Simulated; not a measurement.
# N20Bi15, PBE: a self-consistent calculation at fixed positions

Program: an electronic-structure code (development build), plane waves with its own PAW datasets. The cell is a slab in vacuum. It was generated, and needn't be a real material.

## Input

Lengths are in Å, energies in eV and positions fractional. Keys for the starting density, mixing and convergence are left out.

```yaml
crystal:
  lattice:
    - [4.801253, 0.0, 0.0]
    - [-0.000661, 4.800895, 0.0]
    - [0.0, 0.0, 35.694565]
  atoms:
    - { symbol: "N", position: [0.491234, 0.491676, 0.033163] }
    - { symbol: "N", position: [0.533097, 0.498243, 0.169757] }
    - { symbol: "N", position: [0.491973, 0.486889, 0.299743] }
    - { symbol: "N", position: [0.498904, 0.491886, 0.437312] }
    - { symbol: "N", position: [0.504202, 0.491279, 0.575975] }
    - { symbol: "N", position: [0.50292, 0.990303, 0.098012] }
    - { symbol: "N", position: [0.497351, 0.010724, 0.232748] }
    - { symbol: "N", position: [0.529417, 0.998129, 0.371803] }
    - { symbol: "N", position: [0.502764, 0.019846, 0.507263] }
    - { symbol: "N", position: [0.479013, 0.002104, 0.639528] }
    - { symbol: "N", position: [0.010477, 0.009135, 0.037304] }
    - { symbol: "N", position: [0.008885, 0.010887, 0.167585] }
    - { symbol: "N", position: [0.99555, 0.978111, 0.303386] }
    - { symbol: "N", position: [0.000842, 0.008308, 0.436845] }
    - { symbol: "N", position: [0.987743, 0.002108, 0.571478] }
    - { symbol: "N", position: [0.021267, 0.477393, 0.099702] }
    - { symbol: "N", position: [0.986928, 0.48959, 0.237639] }
    - { symbol: "N", position: [0.970501, 0.497263, 0.371681] }
    - { symbol: "N", position: [0.030078, 0.487616, 0.506072] }
    - { symbol: "N", position: [0.991496, 0.466413, 0.639368] }
    - { symbol: Bi, position: [0.486264, 0.027514, 0.03437] }
    - { symbol: Bi, position: [0.4855, 0.981515, 0.170734] }
    - { symbol: Bi, position: [0.502013, 0.977038, 0.303447] }
    - { symbol: Bi, position: [0.497511, 0.988335, 0.435103] }
    - { symbol: Bi, position: [0.495633, 0.018698, 0.569724] }
    - { symbol: Bi, position: [0.980165, 0.492443, 0.034561] }
    - { symbol: Bi, position: [0.001016, 0.499147, 0.168482] }
    - { symbol: Bi, position: [0.999253, 0.464996, 0.29771] }
    - { symbol: Bi, position: [0.009505, 0.469101, 0.437388] }
    - { symbol: Bi, position: [0.000352, 0.473653, 0.570067] }
    - { symbol: Bi, position: [0.496029, 0.490609, 0.102015] }
    - { symbol: Bi, position: [0.4774, 0.495401, 0.231802] }
    - { symbol: Bi, position: [0.502262, 0.497623, 0.373608] }
    - { symbol: Bi, position: [0.501562, 0.506066, 0.505191] }
    - { symbol: Bi, position: [0.494423, 0.510067, 0.63906] }
kpoints:
  mp_grid: { grid: [4, 4, 1], shift: [0.5, 0.5, 0.0] }
magnetization:
  spin_polarized: false
scf:
  occupations: { method: cold, width: 0.0394 }
  lower_state_search: "off"
hamiltonian:
  pseudopotentials: { kind: paw }
  xc: pbe
basis:
  ecutwfc: 420
```

## Result

- Free energy: -193577.7118 eV per cell, -5530.7918 eV per atom (its zero depends on the PAW datasets)
- Energy extrapolated to zero smearing: -193577.7117 eV per cell
- Valence electrons: 325
- k-points at the start of the run: 8
- Spin: not polarised

Electrons near each atom are the smooth valence density's integral over a sphere (radii in Å: N 1.02, Bi 1.40). The spheres may overlap, only waves up to 11 Å⁻¹ are summed, and the values aren't ionic charges.

| Atom | Electrons |
|---|---|
| N 1 | 4.75 |
| N 2 | 4.88 |
| N 3 | 4.77 |
| N 4 | 4.85 |
| N 5 | 4.85 |
| N 6 | 4.61 |
| N 7 | 4.67 |
| N 8 | 4.65 |
| N 9 | 4.64 |
| N 10 | 4.45 |
| N 11 | 4.62 |
| N 12 | 4.63 |
| N 13 | 4.62 |
| N 14 | 4.65 |
| N 15 | 4.63 |
| N 16 | 4.63 |
| N 17 | 4.71 |
| N 18 | 4.59 |
| N 19 | 4.65 |
| N 20 | 4.45 |
| Bi 21 | 12.86 |
| Bi 22 | 12.87 |
| Bi 23 | 12.75 |
| Bi 24 | 12.84 |
| Bi 25 | 12.85 |
| Bi 26 | 12.80 |
| Bi 27 | 12.84 |
| Bi 28 | 12.86 |
| Bi 29 | 12.86 |
| Bi 30 | 12.84 |
| Bi 31 | 12.80 |
| Bi 32 | 12.88 |
| Bi 33 | 12.85 |
| Bi 34 | 12.82 |
| Bi 35 | 12.71 |

Long-wave Fourier components of the smooth valence density, as its integral over the cell times exp(-iG·r), in electrons:

| h k l | d, Å | Re | Im |
|---|---|---|---|
| 0 0 1 | 35.695 | -62.4 | -117 |
| 0 0 2 | 17.847 | 38.1 | -58.8 |
| 0 0 3 | 11.898 | 0.08 | 0.43 |
| 0 0 4 | 8.924 | -10.4 | -29.9 |
| 0 0 5 | 7.139 | 26.4 | -24.9 |
| 0 0 6 | 5.949 | -1.55 | -4.03 |
| 0 0 7 | 5.099 | 25.1 | -41.1 |
| 1 0 0 | 4.801 | -54.6 | -2.88 |
| 0 1 0 | 4.801 | -54.4 | -10.6 |
| 1 0 1 | 4.758 | 15.2 | 15.6 |
| 1 0 -1 | 4.758 | 16.4 | -16.7 |
| 0 1 1 | 4.758 | 13.6 | 18.6 |
| 0 1 -1 | 4.758 | 15.7 | -14.0 |
| 1 0 2 | 4.636 | -4.75 | 12.4 |

This state isn't known to be the ground state.
